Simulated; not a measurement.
# ScCl3, a composed functional: a self-consistent calculation at fixed positions

Program: an electronic-structure code (development build), plane waves with its own PAW datasets. The system is an isolated atom, molecule or cluster in a periodic box.

## Input

Lengths are in Å, energies in eV and positions fractional. Keys for the starting density, mixing and convergence are left out.

```yaml
crystal:
  lattice:
    - [12.040165, 0.0, 0.0]
    - [0.0, 11.682623, 0.0]
    - [0.0, 0.0, 12.854232]
  atoms:
    - { symbol: Sc, position: [0.501103289, 0.534255159, 0.478414327] }
    - { symbol: Cl, position: [0.633478423, 0.605057119, 0.343309535] }
    - { symbol: Cl, position: [0.366521577, 0.377738829, 0.438440726] }
    - { symbol: Cl, position: [0.501284516, 0.622261171, 0.656690465] }
kpoints:
  mp_grid: { grid: [1, 1, 1], shift: [0.0, 0.0, 0.0] }
magnetization:
  spin_polarized: false
scf:
  occupations: { method: fermi_dirac }
  lower_state_search: "off"
hamiltonian:
  pseudopotentials: { kind: paw }
  xc: { exchange: r2scan, correlation: pbe }
basis:
  ecutwfc: 500
```

## Result

- Free energy: -5398.1528 eV per cell, -1349.5382 eV per atom (its zero depends on the PAW datasets)
- Energy extrapolated to zero smearing: -5398.1528 eV per cell
- Valence electrons: 32
- k-points at the start of the run: 1
- Spin: not polarised

Electrons near each atom are the smooth valence density's integral over a sphere (radii in Å: Sc 1.40, Cl 1.28). The spheres may overlap, only waves up to 11 Å⁻¹ are summed, and the values aren't ionic charges.

| Atom | Electrons |
|---|---|
| Sc 1 | 9.16 |
| Cl 2 | 6.19 |
| Cl 3 | 6.19 |
| Cl 4 | 6.18 |

Long-wave Fourier components of the smooth valence density, as its integral over the cell times exp(-iG·r), in electrons:

| h k l | d, Å | Re | Im |
|---|---|---|---|
| 0 0 1 | 12.854 | -23.9 | -3.95 |
| 1 0 0 | 12.040 | -26.0 | 0.12 |
| 0 1 0 | 11.683 | -25.0 | 6.33 |
| 1 0 1 | 8.787 | 21.9 | 2.88 |
| 1 0 -1 | 8.787 | 17.4 | 0.61 |
| 0 1 1 | 8.646 | 17.2 | 0.88 |
| 0 1 -1 | 8.646 | 21.1 | -6.01 |
| 1 1 0 | 8.384 | 14.1 | -6.65 |
| 1 -1 0 | 8.384 | 27.2 | 5.82 |
| 1 1 1 | 7.023 | -10.7 | 4.32 |
| 1 1 -1 | 7.023 | -11.8 | -0.20 |
| 1 -1 1 | 7.023 | -25.0 | -9.09 |
| 1 -1 -1 | 7.023 | -16.6 | 0.85 |
| 0 0 2 | 6.427 | 8.16 | 6.65 |

This state isn't known to be the ground state.
